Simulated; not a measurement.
# I3CsSb, r2SCAN: a self-consistent calculation at fixed positions

Program: an electronic-structure code (development build), plane waves with its own PAW datasets. The cell is a known structure type with other elements put in, at an estimated volume. It was generated, and needn't be a real material.

## Input

Lengths are in Å, energies in eV and positions fractional. Keys for the starting density, mixing and convergence are left out.

```yaml
crystal:
  lattice:
    - [4.276271, 2.468902, 3.618832]
    - [-4.276271, 2.468902, 3.618832]
    - [0.0, -4.937814, 3.618832]
  atoms:
    - { symbol: I, position: [0.50693, 0.99874, 0.50693] }
    - { symbol: I, position: [0.50693, 0.50693, 0.99874] }
    - { symbol: I, position: [0.99874, 0.50693, 0.50693] }
    - { symbol: Cs, position: [0.01, 0.01, 0.01] }
    - { symbol: Sb, position: [0.53943, 0.53943, 0.53943] }
kpoints:
  mp_grid: { grid: [3, 3, 3], shift: [0.0, 0.0, 0.0] }
magnetization:
  spin_polarized: false
scf:
  occupations: { method: gaussian, width: 0.042 }
  lower_state_search: "off"
hamiltonian:
  pseudopotentials: { kind: paw }
  xc: r2scan
basis:
  ecutwfc: 500
```

## Result

- Free energy: -34772.4550 eV per cell, -6954.4910 eV per atom (its zero depends on the PAW datasets)
- Energy extrapolated to zero smearing: -34772.4518 eV per cell
- Valence electrons: 75
- k-points at the start of the run: 6
- Spin: not polarised

Electrons near each atom are the smooth valence density's integral over a sphere (radii in Å: I 1.40, Cs 1.40, Sb 1.40). The spheres may overlap, only waves up to 11 Å⁻¹ are summed, and the values aren't ionic charges.

| Atom | Electrons |
|---|---|
| I 1 | 15.11 |
| I 2 | 15.11 |
| I 3 | 15.11 |
| Cs 4 | 6.66 |
| Sb 5 | 13.00 |

Long-wave Fourier components of the smooth valence density, as its integral over the cell times exp(-iG·r), in electrons:

| h k l | d, Å | Re | Im |
|---|---|---|---|
| 0 0 1 | 6.118 | -20.6 | 4.11 |
| 0 1 0 | 6.118 | -20.6 | 4.11 |
| 1 0 0 | 6.118 | -20.6 | 4.11 |
| 0 1 1 | 4.378 | 1.82 | -6.17 |
| 1 0 1 | 4.378 | 1.82 | -6.17 |
| 1 1 0 | 4.378 | 1.82 | -6.17 |
| 1 -1 0 | 4.276 | 3.17 | 0.00 |
| 0 1 -1 | 4.276 | 3.17 | 0.00 |
| 1 0 -1 | 4.276 | 3.17 | 0.00 |
| 1 1 1 | 3.619 | 31.5 | 3.28 |
| 1 1 -1 | 3.505 | 28.5 | 1.28 |
| 1 -1 1 | 3.505 | 28.5 | 1.28 |
| 1 -1 -1 | 3.505 | 28.5 | -1.28 |
| 0 0 2 | 3.059 | 41.7 | -6.24 |

This state isn't known to be the ground state.
